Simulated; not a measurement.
# Sc2Ge2Au2, a composed functional: a self-consistent calculation at fixed positions

Program: an electronic-structure code (development build), plane waves with its own PAW datasets. The cell matches entry 1510169 of the Crystallography Open Database, at 1.043 times its volume per atom.

## Input

Lengths are in Å, energies in eV and positions fractional. Keys for the starting density, mixing and convergence are left out.

```yaml
crystal:
  lattice:
    - [2.184465, 3.783604, 0.0]
    - [-2.184465, 3.783604, 0.0]
    - [0.0, 0.0, 6.942302]
  atoms:
    - { symbol: Sc, position: [0.0, 0.0, 0.0012] }
    - { symbol: Sc, position: [0.0, 0.0, 0.5012] }
    - { symbol: Ge, position: [0.3333, 0.3334, 0.298] }
    - { symbol: Ge, position: [0.6666, 0.6667, 0.798] }
    - { symbol: Au, position: [0.3333, 0.3334, 0.7] }
    - { symbol: Au, position: [0.6666, 0.6667, 0.2] }
kpoints:
  mp_grid: { grid: [3, 3, 2], shift: [0, 0, 0] }
magnetization:
  spin_polarized: false
scf:
  occupations: { method: fermi_dirac, width: 0.0755 }
hamiltonian:
  pseudopotentials: { kind: paw }
  xc: { preset: r2scan0, exx: 0.274 }
basis:
  ecutwfc: 500
```

## Result

The hybrid ran on the mesh above. Its free energy and density were then corrected to a 5×5×3 mesh, by adding the change that an r2SCAN run showed between the two meshes.

- Free energy: -39208.6333 eV per cell, -6534.7722 eV per atom (its zero depends on the PAW datasets)
- Valence electrons: 88
- k-points at the start of the run: 8
- Spin: not polarised

Electrons near each atom are the smooth valence density's integral over a sphere (radii in Å: Sc 1.40, Ge 1.40, Au 1.40). The spheres may overlap, only waves up to 11 Å⁻¹ are summed, and the values aren't ionic charges.

| Atom | Electrons |
|---|---|
| Sc 1 | 9.34 |
| Sc 2 | 9.34 |
| Ge 3 | 13.14 |
| Ge 4 | 13.14 |
| Au 5 | 18.06 |
| Au 6 | 18.06 |

Long-wave Fourier components of the smooth valence density, as its integral over the cell times exp(-iG·r), in electrons:

| h k l | d, Å | Re | Im |
|---|---|---|---|
| 0 1 0 | 3.784 | -10.1 | 0.01 |
| 1 0 0 | 3.784 | -10.1 | -0.01 |
| 1 1 0 | 3.784 | -10.0 | 0.00 |
| 0 0 2 | 3.471 | -24.6 | -3.80 |
| 0 1 1 | 3.322 | 4.10 | 12.1 |
| 0 1 -1 | 3.322 | -4.09 | 12.1 |
| 1 0 1 | 3.322 | 4.09 | 12.1 |
| 1 0 -1 | 3.322 | -4.10 | 12.1 |
| 1 1 1 | 3.322 | -4.10 | -12.1 |
| 1 1 -1 | 3.322 | 4.10 | -12.1 |
| 0 1 2 | 2.558 | 25.9 | 0.67 |
| 0 1 -2 | 2.558 | 25.9 | -0.68 |
| 1 0 2 | 2.558 | 25.9 | 0.68 |
| 1 0 -2 | 2.558 | 25.9 | -0.67 |

This state isn't known to be the ground state.
